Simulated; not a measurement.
# Pt2H8K4, r2SCAN: a self-consistent calculation at fixed positions

Program: an electronic-structure code (development build), plane waves with its own PAW datasets. The cell is disordered. It was generated, and needn't be a real material.

## Input

Lengths are in Å, energies in eV and positions fractional. Keys for the starting density, mixing and convergence are left out.

```yaml
crystal:
  lattice:
    - [5.784943, 0.39256, 0.872136]
    - [-0.145158, 6.287992, -0.644888]
    - [-0.450699, -0.791339, 7.188793]
  atoms:
    - { symbol: Pt, position: [0.818784, 0.663884, 0.902659] }
    - { symbol: Pt, position: [0.833261, 0.577469, 0.269049] }
    - { symbol: H, position: [0.807168, 0.157268, 0.468599] }
    - { symbol: H, position: [0.489271, 0.799307, 0.113445] }
    - { symbol: H, position: [0.801034, 0.209293, 0.168043] }
    - { symbol: H, position: [0.495578, 0.967428, 0.001372] }
    - { symbol: H, position: [0.209935, 0.610211, 0.8] }
    - { symbol: H, position: [0.525345, 0.001597, 0.226117] }
    - { symbol: H, position: [0.352348, 0.785483, 0.958583] }
    - { symbol: H, position: [0.127343, 0.821792, 0.916624] }
    - { symbol: K, position: [0.475257, 0.827032, 0.624051] }
    - { symbol: K, position: [0.320434, 0.299837, 0.479068] }
    - { symbol: K, position: [0.39105, 0.406702, 0.021788] }
    - { symbol: K, position: [0.926451, 0.132752, 0.813094] }
kpoints:
  mp_grid: { grid: [3, 3, 3], shift: [0.0, 0.0, 0.0] }
magnetization:
  spin_polarized: false
scf:
  occupations: { method: tetrahedron }
  lower_state_search: "off"
hamiltonian:
  pseudopotentials: { kind: paw }
  xc: r2scan
basis:
  ecutwfc: 500
```

## Result

- Free energy: -31360.3056 eV per cell, -2240.0218 eV per atom (its zero depends on the PAW datasets)
- Valence electrons: 80
- k-points at the start of the run: 14
- Spin: not polarised

Electrons near each atom are the smooth valence density's integral over a sphere (radii in Å: Pt 1.40, H 0.66, K 1.40). The spheres may overlap, only waves up to 11 Å⁻¹ are summed, and the values aren't ionic charges.

| Atom | Electrons |
|---|---|
| Pt 1 | 16.74 |
| Pt 2 | 16.66 |
| H 3 | 0.54 |
| H 4 | 0.50 |
| H 5 | 0.48 |
| H 6 | 0.51 |
| H 7 | 0.56 |
| H 8 | 0.55 |
| H 9 | 0.55 |
| H 10 | 0.52 |
| K 11 | 7.87 |
| K 12 | 7.82 |
| K 13 | 7.88 |
| K 14 | 7.87 |

Long-wave Fourier components of the smooth valence density, as its integral over the cell times exp(-iG·r), in electrons:

| h k l | d, Å | Re | Im |
|---|---|---|---|
| 0 0 1 | 7.060 | 12.2 | 2.60 |
| 0 1 0 | 6.177 | -19.6 | 12.6 |
| 1 0 0 | 5.839 | 3.25 | 18.7 |
| 0 1 -1 | 5.229 | -4.87 | -5.68 |
| 1 0 1 | 4.705 | 10.9 | 10.8 |
| 1 1 0 | 4.345 | -23.1 | -7.17 |
| 1 0 -1 | 4.319 | 3.21 | 10.8 |
| 0 1 1 | 4.227 | -10.0 | 21.5 |
| 1 -1 0 | 4.148 | 12.7 | -11.7 |
| 1 -1 1 | 3.945 | -7.58 | -4.52 |
| 1 1 -1 | 3.848 | -0.15 | -5.16 |
| 1 1 1 | 3.569 | 0.20 | 11.4 |
| 0 0 2 | 3.530 | 0.02 | 13.1 |
| 0 1 -2 | 3.389 | 4.36 | 0.98 |

This state isn't known to be the ground state.
